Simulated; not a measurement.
# Nb4Zr6Sn6, a composed functional: a self-consistent calculation at fixed positions

Program: an electronic-structure code (development build), plane waves with its own PAW datasets. The cell is a known structure type with other elements put in, at an estimated volume. It was generated, and needn't be a real material.

## Input

Lengths are in Å, energies in eV and positions fractional. Keys for the starting density, mixing and convergence are left out.

```yaml
crystal:
  lattice:
    - [4.146193, 7.181412, 0.0]
    - [-4.146193, 7.181412, 0.0]
    - [0.0, 0.0, 5.732787]
  atoms:
    - { symbol: Nb, position: [0.3333, 0.3334, 0.0] }
    - { symbol: Nb, position: [0.6666, 0.6667, 0.5] }
    - { symbol: Nb, position: [0.6667, 0.6666, 0.0] }
    - { symbol: Nb, position: [0.3334, 0.3333, 0.5] }
    - { symbol: Zr, position: [0.244, 0.756, 0.25] }
    - { symbol: Zr, position: [0.244, 0.0, 0.75] }
    - { symbol: Zr, position: [0.0, 0.244, 0.25] }
    - { symbol: Zr, position: [0.756, 0.244, 0.75] }
    - { symbol: Zr, position: [0.756, 0.0, 0.25] }
    - { symbol: Zr, position: [0.0, 0.756, 0.75] }
    - { symbol: Sn, position: [0.61, 0.39, 0.25] }
    - { symbol: Sn, position: [0.61, 0.0, 0.75] }
    - { symbol: Sn, position: [0.0, 0.61, 0.25] }
    - { symbol: Sn, position: [0.39, 0.61, 0.75] }
    - { symbol: Sn, position: [0.39, 0.0, 0.25] }
    - { symbol: Sn, position: [0.0, 0.39, 0.75] }
kpoints:
  mp_grid: { grid: [3, 3, 3], shift: [0.0, 0.0, 0.5] }
magnetization:
  spin_polarized: false
scf:
  occupations: { method: fermi_dirac, width: 0.0658 }
  lower_state_search: "off"
hamiltonian:
  pseudopotentials: { kind: paw }
  xc: { exchange: { slater: 0.56, rpbe: 0.44 }, correlation: lda }
basis:
  ecutwfc: 420
```

## Result

- Free energy: -78774.2892 eV per cell, -4923.3931 eV per atom (its zero depends on the PAW datasets)
- Energy extrapolated to zero smearing: -78774.1700 eV per cell
- Valence electrons: 208
- k-points at the start of the run: 10
- Spin: not polarised

Electrons near each atom are the smooth valence density's integral over a sphere (radii in Å: Nb 1.40, Zr 1.40, Sn 1.40). The spheres may overlap, only waves up to 11 Å⁻¹ are summed, and the values aren't ionic charges.

| Atom | Electrons |
|---|---|
| Nb 1 | 11.34 |
| Nb 2 | 11.34 |
| Nb 3 | 11.34 |
| Nb 4 | 11.34 |
| Zr 5 | 10.00 |
| Zr 6 | 10.00 |
| Zr 7 | 10.00 |
| Zr 8 | 10.00 |
| Zr 9 | 10.00 |
| Zr 10 | 10.00 |
| Sn 11 | 12.62 |
| Sn 12 | 12.62 |
| Sn 13 | 12.62 |
| Sn 14 | 12.62 |
| Sn 15 | 12.62 |
| Sn 16 | 12.62 |

Long-wave Fourier components of the smooth valence density, as its integral over the cell times exp(-iG·r), in electrons:

| h k l | d, Å | Re | Im |
|---|---|---|---|
| 0 1 0 | 7.181 | -14.1 | 0.00 |
| 1 0 0 | 7.181 | -14.1 | 0.00 |
| 1 1 0 | 7.181 | -14.1 | 0.00 |
| 1 -1 0 | 4.146 | -6.38 | 0.00 |
| 2 1 0 | 4.146 | -6.38 | 0.00 |
| 1 2 0 | 4.146 | -6.38 | 0.00 |
| 0 2 0 | 3.591 | -4.70 | 0.00 |
| 2 0 0 | 3.591 | -4.70 | 0.00 |
| 2 2 0 | 3.591 | -4.72 | 0.00 |
| 1 -1 1 | 3.360 | -14.9 | 0.00 |
| 1 -1 -1 | 3.360 | 14.9 | 0.00 |
| 2 1 1 | 3.360 | 14.9 | 0.00 |
| 2 1 -1 | 3.360 | -14.9 | 0.00 |
| 1 2 1 | 3.360 | -14.9 | 0.00 |

This state isn't known to be the ground state.
